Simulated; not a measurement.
# Co3LaGa2, a composed functional: a self-consistent calculation at fixed positions

Program: an electronic-structure code (development build), plane waves with its own PAW datasets. The cell is a slab in vacuum. It was generated, and needn't be a real material.

## Input

Lengths are in Å, energies in eV and positions fractional. Keys for the starting density, mixing and convergence are left out.

```yaml
crystal:
  lattice:
    - [5.576104, 0.0, 0.0]
    - [-2.851565, 4.733039, 0.0]
    - [0.0, 0.0, 13.953236]
  atoms:
    - { symbol: Co, position: [0.518993, 0.029697, 0.195625] }
    - { symbol: Co, position: [0.51674, 0.527752, 0.213657] }
    - { symbol: Co, position: [0.9973, 0.470419, 0.202992] }
    - { symbol: La, position: [0.038182, 0.002804, 0.067461] }
    - { symbol: Ga, position: [0.332037, 0.693844, 0.061028] }
    - { symbol: Ga, position: [0.680051, 0.367208, 0.070154] }
kpoints:
  mp_grid: { grid: [4, 4, 1], shift: [0.5, 0.0, 0.0] }
magnetization:
  spin_polarized: false
scf:
  occupations: { method: fermi_dirac }
  lower_state_search: "off"
hamiltonian:
  pseudopotentials: { kind: paw }
  xc: { exchange: b88, correlation: pbe }
basis:
  ecutwfc: 420
```

## Result

- Free energy: -29257.0475 eV per cell, -4876.1746 eV per atom (its zero depends on the PAW datasets)
- Energy extrapolated to zero smearing: -29256.8741 eV per cell
- Valence electrons: 88
- k-points at the start of the run: 8
- Spin: not polarised

Electrons near each atom are the smooth valence density's integral over a sphere (radii in Å: Co 1.39, La 1.40, Ga 1.40). The spheres may overlap, only waves up to 11 Å⁻¹ are summed, and the values aren't ionic charges.

| Atom | Electrons |
|---|---|
| Co 1 | 16.41 |
| Co 2 | 16.19 |
| Co 3 | 16.33 |
| La 4 | 8.19 |
| Ga 5 | 12.03 |
| Ga 6 | 12.15 |

Long-wave Fourier components of the smooth valence density, as its integral over the cell times exp(-iG·r), in electrons:

| h k l | d, Å | Re | Im |
|---|---|---|---|
| 0 0 1 | 13.953 | 47.0 | -62.6 |
| 0 0 2 | 6.977 | -17.9 | -50.3 |
| 1 -1 0 | 4.833 | -19.4 | -0.86 |
| 1 0 0 | 4.776 | -18.2 | 2.31 |
| 0 1 0 | 4.733 | -19.0 | -0.86 |
| 0 0 3 | 4.651 | -24.6 | 1.16 |
| 1 -1 1 | 4.566 | -9.72 | 12.9 |
| 1 -1 -1 | 4.566 | -10.9 | -17.2 |
| 1 0 1 | 4.519 | -3.95 | 14.8 |
| 1 0 -1 | 4.519 | -10.7 | -15.4 |
| 0 1 1 | 4.482 | -9.22 | 16.9 |
| 0 1 -1 | 4.482 | -4.47 | -15.0 |
| 1 -1 2 | 3.973 | 4.42 | 10.5 |
| 1 -1 -2 | 3.973 | 7.87 | -17.2 |

This state isn't known to be the ground state.
